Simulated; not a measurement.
# PtZn5, LDA: a self-consistent calculation at fixed positions

Program: an electronic-structure code (development build), plane waves with its own PAW datasets. The cell is a known structure type with other elements put in, then strained and with its atoms displaced. It was generated, and needn't be a real material.

## Input

Lengths are in Å, energies in eV and positions fractional. Keys for the starting density, mixing and convergence are left out.

```yaml
crystal:
  lattice:
    - [2.600166, 4.384982, 0.015608]
    - [-2.467359, 4.308306, -0.003391]
    - [0.014743, 0.005474, 3.979557]
  atoms:
    - { symbol: Pt, position: [0.007954, 0.005887, 0.966248] }
    - { symbol: Zn, position: [0.510229, 0.508008, 0.455657] }
    - { symbol: Zn, position: [0.531483, 0.072547, 0.530078] }
    - { symbol: Zn, position: [0.014543, 0.468767, 0.449369] }
    - { symbol: Zn, position: [0.39004, 0.363452, 0.010758] }
    - { symbol: Zn, position: [0.72351, 0.68017, 0.014168] }
kpoints:
  mp_grid: { grid: [4, 4, 5], shift: [0.5, 0.0, 0.5] }
magnetization:
  spin_polarized: false
scf:
  occupations: { method: fermi_dirac, width: 0.029 }
  lower_state_search: "off"
hamiltonian:
  pseudopotentials: { kind: paw }
  xc: lda
basis:
  ecutwfc: 420
```

## Result

- Free energy: -28474.6444 eV per cell, -4745.7741 eV per atom (its zero depends on the PAW datasets)
- Energy extrapolated to zero smearing: -28474.6410 eV per cell
- Valence electrons: 78
- k-points at the start of the run: 40
- Spin: not polarised

Electrons near each atom are the smooth valence density's integral over a sphere (radii in Å: Pt 1.40, Zn 1.40). The spheres may overlap, only waves up to 11 Å⁻¹ are summed, and the values aren't ionic charges.

| Atom | Electrons |
|---|---|
| Pt 1 | 16.76 |
| Zn 2 | 11.90 |
| Zn 3 | 11.76 |
| Zn 4 | 11.60 |
| Zn 5 | 11.85 |
| Zn 6 | 11.62 |

Long-wave Fourier components of the smooth valence density, as its integral over the cell times exp(-iG·r), in electrons:

| h k l | d, Å | Re | Im |
|---|---|---|---|
| 1 0 0 | 4.435 | -4.99 | 4.46 |
| 1 1 0 | 4.345 | -1.80 | 6.94 |
| 0 1 0 | 4.320 | -7.39 | -4.86 |
| 0 0 1 | 3.979 | 4.45 | -2.57 |
| 1 0 1 | 2.974 | 11.0 | 1.96 |
| 1 0 -1 | 2.951 | 10.7 | 0.02 |
| 1 1 1 | 2.938 | 8.95 | 1.37 |
| 0 1 -1 | 2.934 | 9.19 | -3.60 |
| 1 1 -1 | 2.931 | 11.2 | -2.45 |
| 0 1 1 | 2.920 | 10.4 | 14.8 |
| 2 1 0 | 2.548 | 8.98 | -17.2 |
| 1 -1 0 | 2.533 | 16.9 | -3.42 |
| 1 2 0 | 2.482 | 17.3 | 0.26 |
| 2 0 0 | 2.218 | 22.2 | -0.94 |

This state isn't known to be the ground state.
